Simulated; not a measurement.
# Au4Ho, PBE with spin-orbit coupling: a self-consistent calculation at fixed positions

Program: an electronic-structure code (development build), plane waves with its own PAW datasets. The cell matches entry 1510539 of the Crystallography Open Database, at 1.012 times its volume per atom.

## Input

Lengths are in Å, energies in eV and positions fractional. Keys for the starting density, mixing and convergence are left out.

```yaml
crystal:
  lattice:
    - [-3.34047662, 3.34047662, 2.09564274]
    - [3.34047662, -3.34047662, 2.09564274]
    - [3.34047662, 3.34047662, -2.09564274]
  atoms:
    - { symbol: Au, position: [0.4, 0.2, 0.6] }
    - { symbol: Au, position: [0.2, 0.6, 0.8] }
    - { symbol: Au, position: [0.6, 0.8, 0.4] }
    - { symbol: Au, position: [0.8, 0.4, 0.2] }
    - { symbol: Ho, position: [0.0, 0.0, 0.0], spin: 4, spin_axis: [0.66897, 0.63963, 0.37862] }
kpoints:
  mp_grid: { grid: [5, 5, 4], shift: [0.0, 0.0, 0.0] }
magnetization:
  noncollinear: true
  spin_orbit: true
scf:
  occupations: { method: fermi_dirac }
hamiltonian:
  pseudopotentials: { kind: paw_fr }
  xc: pbe
basis:
  ecutwfc: 420
```

## Result

- Free energy: -64082.3314 eV per cell, -12816.4663 eV per atom (its zero depends on the PAW datasets)
- Energy extrapolated to zero smearing: -64082.2705 eV per cell
- Valence electrons: 97
- k-points at the start of the run: 51
- Spin: spinor wavefunctions
- Total spin moment of the cell: about (3.0, 1.1, 1.4) μB

Electrons near each atom are the smooth valence density's integral over a sphere (radii in Å: Au 1.40, Ho 1.40). The spheres may overlap, only waves up to 11 Å⁻¹ are summed, and the values aren't ionic charges. The spin moments are the program's own, under a smooth weight round each atom that overlaps its neighbours', so an atom can show some of a neighbour's spin and they needn't add up to the total.

| Atom | Electrons | Spin moment (x, y, z), μB |
|---|---|---|
| Au 1 | 17.85 | 0.00, 0.00, 0.00 |
| Au 2 | 17.85 | 0.00, 0.00, 0.00 |
| Au 3 | 17.85 | 0.00, 0.00, 0.00 |
| Au 4 | 17.85 | 0.00, 0.00, 0.00 |
| Ho 5 | 18.97 | 2.92, 1.02, 1.32 |

Long-wave Fourier components of the smooth valence density, as its integral over the cell times exp(-iG·r), in electrons:

| h k l | d, Å | Re | Im |
|---|---|---|---|
| 1 -1 0 | 4.724 | 1.63 | 0.00 |
| 0 0 1 | 4.724 | 1.63 | 0.00 |
| 0 1 0 | 3.550 | 1.62 | 0.00 |
| 0 1 -1 | 3.550 | 1.61 | 0.00 |
| 1 0 0 | 3.550 | 1.62 | 0.00 |
| 1 0 -1 | 3.550 | 1.62 | 0.00 |
| 1 -1 1 | 3.341 | 1.62 | 0.00 |
| 1 -1 -1 | 3.341 | 1.62 | 0.00 |
| 2 -1 0 | 2.433 | 2.08 | 0.00 |
| 0 1 1 | 2.433 | 2.09 | 0.00 |
| 0 1 -2 | 2.433 | 48.8 | 0.00 |
| 1 0 1 | 2.433 | 48.8 | 0.00 |
| 1 0 -2 | 2.433 | 2.08 | 0.00 |
| 1 -2 0 | 2.433 | 48.8 | 0.00 |

This state isn't known to be the ground state. An open f shell has many self-consistent states, and a run often ends in a higher one.
